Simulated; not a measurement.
# Ca3GeN, HSE06: a self-consistent calculation at fixed positions

Program: an electronic-structure code (development build), plane waves with its own PAW datasets. The cell is a known structure type with other elements put in, then strained and with its atoms displaced. It was generated, and needn't be a real material.

## Input

Lengths are in Å, energies in eV and positions fractional. Keys for the starting density, mixing and convergence are left out.

```yaml
crystal:
  lattice:
    - [4.558381, 0.025255, 0.014082]
    - [0.025255, 4.652713, -0.050836]
    - [0.014082, -0.050836, 4.482212]
  atoms:
    - { symbol: Ca, position: [0.513681, 0.511698, 0.025127] }
    - { symbol: Ca, position: [0.003122, 0.476667, 0.503882] }
    - { symbol: Ca, position: [0.493447, 0.000669, 0.476102] }
    - { symbol: Ge, position: [0.99462, 0.001036, 0.998032] }
    - { symbol: "N", position: [0.495984, 0.499983, 0.508053] }
kpoints:
  mp_grid: { grid: [2, 2, 2], shift: [0, 0, 0] }
magnetization:
  spin_polarized: false
scf:
  occupations: { method: fermi_dirac }
hamiltonian:
  pseudopotentials: { kind: paw }
  xc: hse06
basis:
  ecutwfc: 420
```

## Result

The hybrid ran on the mesh above. Its free energy and density were then corrected to a 4×4×4 mesh, by adding the change that a PBE run showed between the two meshes.

- Free energy: -10135.4297 eV per cell, -2027.0859 eV per atom (its zero depends on the PAW datasets)
- Valence electrons: 49
- k-points at the start of the run: 8
- Spin: not polarised

Electrons near each atom are the smooth valence density's integral over a sphere (radii in Å: Ca 1.40, Ge 1.40, N 1.02). The spheres may overlap, only waves up to 11 Å⁻¹ are summed, and the values aren't ionic charges.

| Atom | Electrons |
|---|---|
| Ca 1 | 8.78 |
| Ca 2 | 8.72 |
| Ca 3 | 8.68 |
| Ge 4 | 12.89 |
| N 5 | 4.95 |

Long-wave Fourier components of the smooth valence density, as its integral over the cell times exp(-iG·r), in electrons:

| h k l | d, Å | Re | Im |
|---|---|---|---|
| 0 1 0 | 4.652 | -0.12 | -0.66 |
| 1 0 0 | 4.558 | -0.16 | 0.47 |
| 0 0 1 | 4.481 | -0.14 | -1.71 |
| 1 1 0 | 3.274 | 8.05 | -1.56 |
| 0 1 -1 | 3.264 | 8.06 | 1.44 |
| 1 -1 0 | 3.238 | 8.11 | 1.15 |
| 1 0 1 | 3.206 | 8.03 | 3.18 |
| 0 1 1 | 3.192 | 8.13 | 1.08 |
| 1 0 -1 | 3.185 | 7.91 | -0.58 |
| 1 1 -1 | 2.658 | 20.8 | 0.08 |
| 1 -1 1 | 2.650 | 20.6 | -0.28 |
| 1 1 1 | 2.630 | 20.4 | 0.30 |
| 1 -1 -1 | 2.600 | 20.4 | -0.47 |
| 0 2 0 | 2.326 | 23.7 | 0.49 |

This state isn't known to be the ground state.
